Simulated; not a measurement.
# AlBr2, a composed functional: a self-consistent calculation at fixed positions

Program: an electronic-structure code (development build), plane waves with its own PAW datasets. The system is an isolated atom, molecule or cluster in a periodic box.

## Input

Lengths are in Å, energies in eV and positions fractional. Keys for the starting density, mixing and convergence are left out.

```yaml
crystal:
  lattice:
    - [10.742892, 0.0, 0.0]
    - [0.0, 11.923521, 0.0]
    - [0.0, 0.0, 10.935568]
  atoms:
    - { symbol: Al, position: [0.543578446, 0.527633264, 0.597524913] }
    - { symbol: Br, position: [0.409693584, 0.369127026, 0.545848826] }
    - { symbol: Br, position: [0.590306416, 0.630872974, 0.402475087] }
kpoints:
  mp_grid: { grid: [1, 1, 1], shift: [0.0, 0.0, 0.0] }
magnetization:
  spin_polarized: true
scf:
  occupations: { method: fermi_dirac }
hamiltonian:
  pseudopotentials: { kind: paw }
  xc: { exchange: { rpw86: 0.65, b88: 0.35 }, correlation: pbe }
basis:
  ecutwfc: 420
```

## Result

- Free energy: -6165.9190 eV per cell, -2055.3063 eV per atom (its zero depends on the PAW datasets)
- Energy extrapolated to zero smearing: -6165.9166 eV per cell
- Valence electrons: 17
- k-points at the start of the run: 1
- Spin: collinear
- Total spin moment of the cell: about 1.0 μB

Electrons near each atom are the smooth valence density's integral over a sphere (radii in Å: Al 1.40, Br 1.40). The spheres may overlap, only waves up to 11 Å⁻¹ are summed, and the values aren't ionic charges. The spin moments are the program's own, from other spheres that don't overlap.

| Atom | Electrons | Spin moment, μB |
|---|---|---|
| Al 1 | 1.69 | 0.22 |
| Br 2 | 6.00 | 0.11 |
| Br 3 | 5.98 | 0.12 |

Long-wave Fourier components of the smooth valence density, as its integral over the cell times exp(-iG·r), in electrons:

| h k l | d, Å | Re | Im |
|---|---|---|---|
| 0 1 0 | 11.924 | -11.5 | 0.41 |
| 0 0 1 | 10.936 | -13.8 | -0.64 |
| 1 0 0 | 10.743 | -13.5 | 0.63 |
| 0 1 1 | 8.059 | 13.1 | 0.42 |
| 0 1 -1 | 8.059 | 5.53 | 0.18 |
| 1 1 0 | 7.981 | 4.13 | -0.83 |
| 1 -1 0 | 7.981 | 14.2 | -0.21 |
| 1 0 1 | 7.664 | 13.5 | 0.40 |
| 1 0 -1 | 7.664 | 8.38 | -0.43 |
| 1 1 1 | 6.447 | -7.76 | 0.38 |
| 1 1 -1 | 6.447 | 1.31 | -0.73 |
| 1 -1 1 | 6.447 | -10.2 | -0.26 |
| 1 -1 -1 | 6.447 | -13.0 | 0.92 |
| 0 2 0 | 5.962 | 0.81 | -0.54 |

This state isn't known to be the ground state.
